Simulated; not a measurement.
# CsO10Ba2Cu3, BLYP: a self-consistent calculation at fixed positions

Program: an electronic-structure code (development build), plane waves with its own PAW datasets. The cell is a known structure type with other elements put in, at an estimated volume. It was generated, and needn't be a real material.

## Input

Lengths are in Å, energies in eV and positions fractional. Keys for the starting density, mixing and convergence are left out.

```yaml
crystal:
  lattice:
    - [3.92820555, 0.0, 0.0]
    - [0.0, 3.92820555, 0.0]
    - [0.0, 0.0, 15.38960313]
  atoms:
    - { symbol: Cs, position: [0.5, 0.5, 0.5] }
    - { symbol: O, position: [0.0, 0.0, 0.402] }
    - { symbol: O, position: [0.0, 0.0, 0.598] }
    - { symbol: O, position: [0.0, 0.5, 0.268] }
    - { symbol: O, position: [0.5, 0.0, 0.268] }
    - { symbol: O, position: [0.0, 0.5, 0.732] }
    - { symbol: O, position: [0.5, 0.0, 0.732] }
    - { symbol: Ba, position: [0.5, 0.5, 0.1437] }
    - { symbol: Ba, position: [0.5, 0.5, 0.8563] }
    - { symbol: Cu, position: [0.0, 0.0, 0.2908] }
    - { symbol: Cu, position: [0.0, 0.0, 0.7092] }
    - { symbol: O, position: [0.0, 0.0, 0.122] }
    - { symbol: O, position: [0.0, 0.0, 0.878] }
    - { symbol: O, position: [0.0, 0.5, 0.0] }
    - { symbol: O, position: [0.5, 0.0, 0.0] }
    - { symbol: Cu, position: [0.0, 0.0, 0.0] }
kpoints:
  mp_grid: { grid: [5, 5, 2], shift: [0.0, 0.0, 0.0] }
magnetization:
  spin_polarized: false
scf:
  occupations: { method: fermi_dirac }
  lower_state_search: "off"
hamiltonian:
  pseudopotentials: { kind: paw }
  xc: blyp
basis:
  ecutwfc: 420
```

## Result

- Free energy: -43210.0526 eV per cell, -2700.6283 eV per atom (its zero depends on the PAW datasets)
- Energy extrapolated to zero smearing: -43209.7532 eV per cell
- Valence electrons: 146
- k-points at the start of the run: 12
- Spin: not polarised

Electrons near each atom are the smooth valence density's integral over a sphere (radii in Å: Cs 1.40, O 0.95, Ba 1.40, Cu 1.40). The spheres may overlap, only waves up to 11 Å⁻¹ are summed, and the values aren't ionic charges.

| Atom | Electrons |
|---|---|
| Cs 1 | 6.71 |
| O 2 | 5.48 |
| O 3 | 5.48 |
| O 4 | 5.48 |
| O 5 | 5.48 |
| O 6 | 5.48 |
| O 7 | 5.48 |
| Ba 8 | 7.44 |
| Ba 9 | 7.44 |
| Cu 10 | 19.33 |
| Cu 11 | 19.33 |
| O 12 | 5.53 |
| O 13 | 5.53 |
| O 14 | 5.53 |
| O 15 | 5.53 |
| Cu 16 | 19.56 |

Long-wave Fourier components of the smooth valence density, as its integral over the cell times exp(-iG·r), in electrons:

| h k l | d, Å | Re | Im |
|---|---|---|---|
| 0 0 1 | 15.390 | 20.5 | 0.00 |
| 0 0 2 | 7.695 | -16.4 | 0.00 |
| 0 0 3 | 5.130 | 36.4 | 0.00 |
| 0 1 0 | 3.928 | 52.6 | 0.00 |
| 1 0 0 | 3.928 | 52.6 | 0.00 |
| 0 0 4 | 3.847 | 37.5 | 0.00 |
| 0 1 1 | 3.806 | 5.03 | 0.00 |
| 0 1 -1 | 3.806 | 5.03 | 0.00 |
| 1 0 1 | 3.806 | 5.03 | 0.00 |
| 1 0 -1 | 3.806 | 5.03 | 0.00 |
| 0 1 2 | 3.499 | -9.45 | 0.00 |
| 0 1 -2 | 3.499 | -9.45 | 0.00 |
| 1 0 2 | 3.499 | -9.45 | 0.00 |
| 1 0 -2 | 3.499 | -9.45 | 0.00 |

This state isn't known to be the ground state.
